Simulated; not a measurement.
# F12Sb2Ba, a composed functional: a self-consistent calculation at fixed positions

Program: an electronic-structure code (development build), plane waves with its own PAW datasets. The cell is strained, with displaced atoms. It was generated, and needn't be a real material.

## Input

Lengths are in Å, energies in eV and positions fractional. Keys for the starting density, mixing and convergence are left out.

```yaml
crystal:
  lattice:
    - [4.858396, 0.017206, -0.018969]
    - [-2.235686, 4.554596, -0.016731]
    - [-1.568586, -3.276462, 7.78312]
  atoms:
    - { symbol: F, position: [0.296529, 0.878686, 0.522825] }
    - { symbol: Sb, position: [0.875085, 0.592008, 0.398079] }
    - { symbol: Sb, position: [0.553801, 0.265502, 0.89476] }
    - { symbol: F, position: [0.192626, 0.998982, 0.772653] }
    - { symbol: F, position: [0.820923, 0.870287, 0.518079] }
    - { symbol: F, position: [0.469608, 0.49716, 0.018127] }
    - { symbol: F, position: [0.625276, 0.468127, 0.782865] }
    - { symbol: F, position: [0.70355, 0.038624, 0.759861] }
    - { symbol: F, position: [0.976298, 0.352636, 0.260562] }
    - { symbol: F, position: [0.499867, 0.380693, 0.283261] }
    - { symbol: F, position: [0.533859, 0.056961, 0.029248] }
    - { symbol: F, position: [0.965748, 0.83821, 0.277395] }
    - { symbol: F, position: [0.971489, 0.502078, 0.01527] }
    - { symbol: Ba, position: [0.027379, 0.011595, 0.005266] }
    - { symbol: F, position: [0.850509, 0.394544, 0.502861] }
kpoints:
  mp_grid: { grid: [5, 4, 3], shift: [0.0, 0.0, 0.5] }
magnetization:
  spin_polarized: false
scf:
  occupations: { method: fermi_dirac }
  lower_state_search: "off"
hamiltonian:
  pseudopotentials: { kind: paw }
  xc:
    exchange: { pbe: { weight: 1.0, kappa: 0.584, mu: 0.2653 } }
    correlation: pbesol
basis:
  ecutwfc: 420
```

## Result

- Free energy: -28770.4031 eV per cell, -1918.0269 eV per atom (its zero depends on the PAW datasets)
- Energy extrapolated to zero smearing: -28770.4031 eV per cell
- Valence electrons: 124
- k-points at the start of the run: 31
- Spin: not polarised

Electrons near each atom are the smooth valence density's integral over a sphere (radii in Å: F 0.96, Sb 1.40, Ba 1.40). The spheres may overlap, only waves up to 11 Å⁻¹ are summed, and the values aren't ionic charges.

| Atom | Electrons |
|---|---|
| F 1 | 6.88 |
| Sb 2 | 18.89 |
| Sb 3 | 18.83 |
| F 4 | 7.12 |
| F 5 | 6.98 |
| F 6 | 7.06 |
| F 7 | 7.12 |
| F 8 | 6.83 |
| F 9 | 6.92 |
| F 10 | 7.10 |
| F 11 | 6.95 |
| F 12 | 6.88 |
| F 13 | 6.94 |
| Ba 14 | 7.71 |
| F 15 | 7.21 |

Long-wave Fourier components of the smooth valence density, as the integral over the cell of the density times exp(-iG·r), in electrons:

| h k l | d, Å | Re | Im |
|---|---|---|---|
| 0 0 1 | 7.759 | 7.34 | -0.93 |
| 0 1 -1 | 4.505 | -5.21 | -38.7 |
| 1 0 -1 | 4.293 | -20.3 | 12.3 |
| 1 -1 0 | 4.203 | -4.04 | -35.3 |
| 0 1 0 | 4.196 | -5.91 | -8.98 |
| 1 0 0 | 4.093 | 3.50 | 22.8 |
| 0 0 2 | 3.879 | 11.3 | 21.8 |
| 1 -1 1 | 3.750 | 4.94 | -0.35 |
| 0 1 -2 | 3.652 | -9.20 | 19.3 |
| 1 -1 -1 | 3.644 | 2.01 | 2.78 |
| 1 0 -2 | 3.491 | 11.7 | 2.86 |
| 0 1 1 | 3.202 | 6.57 | -2.82 |
| 1 0 1 | 3.189 | -18.3 | -23.6 |
| 1 -1 2 | 2.901 | 7.75 | 1.49 |

This state isn't known to be the ground state.
